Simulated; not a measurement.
# SnLuAu, a composed functional: a self-consistent calculation at fixed positions

Program: an electronic-structure code (development build), plane waves with its own PAW datasets. The cell is strained, with displaced atoms. It was generated, and needn't be a real material.

## Input

Lengths are in Å, energies in eV and positions fractional. Keys for the starting density, mixing and convergence are left out.

```yaml
crystal:
  lattice:
    - [0.015167, 3.292288, 3.250978]
    - [3.274531, -0.039911, 3.306056]
    - [3.218042, 3.290876, 0.016578]
  atoms:
    - { symbol: Sn, position: [0.001794, 0.998555, 0.975815] }
    - { symbol: Lu, position: [0.45513, 0.501064, 0.493655] }
    - { symbol: Au, position: [0.224651, 0.247561, 0.28202] }
kpoints:
  mp_grid: { grid: [3, 3, 3], shift: [0, 0, 0] }
magnetization:
  spin_polarized: false
scf:
  occupations: { method: fermi_dirac }
hamiltonian:
  pseudopotentials: { kind: paw }
  xc:
    exchange: pbe
    correlation: pbe
    exx: { coeff: 0.182, omega: 0.172 }
basis:
  ecutwfc: 420
```

## Result

The hybrid ran on the mesh above. Its free energy and density were then corrected to a 5×5×5 mesh, by adding the change that a PBE run showed between the two meshes.

- Free energy: -33913.0921 eV per cell, -11304.3640 eV per atom (its zero depends on the PAW datasets)
- Valence electrons: 58
- k-points at the start of the run: 14
- Spin: not polarised

Electrons near each atom are the smooth valence density's integral over a sphere (radii in Å: Sn 1.40, Lu 1.40, Au 1.40). The spheres may overlap, only waves up to 11 Å⁻¹ are summed, and the values aren't ionic charges.

| Atom | Electrons |
|---|---|
| Sn 1 | 12.39 |
| Lu 2 | 22.92 |
| Au 3 | 18.15 |

Long-wave Fourier components of the smooth valence density, as the integral over the cell of the density times exp(-iG·r), in electrons:

| h k l | d, Å | Re | Im |
|---|---|---|---|
| 0 1 0 | 3.838 | -9.35 | -13.8 |
| 1 1 1 | 3.777 | -8.30 | 9.36 |
| 1 0 0 | 3.752 | -6.60 | -19.1 |
| 0 0 1 | 3.750 | -12.4 | -12.9 |
| 1 0 1 | 3.311 | 13.2 | 7.50 |
| 1 1 0 | 3.269 | 13.7 | 2.70 |
| 0 1 1 | 3.238 | 14.2 | 4.30 |
| 0 1 -1 | 2.340 | 29.4 | 0.34 |
| 1 -1 0 | 2.329 | 28.8 | 5.25 |
| 1 2 1 | 2.326 | 28.7 | 5.24 |
| 2 1 1 | 2.313 | 26.7 | 10.1 |
| 1 1 2 | 2.301 | 27.7 | 4.82 |
| 1 0 -1 | 2.276 | 27.7 | 5.42 |
| 1 -1 1 | 2.008 | -7.24 | -10.3 |

This state isn't known to be the ground state.
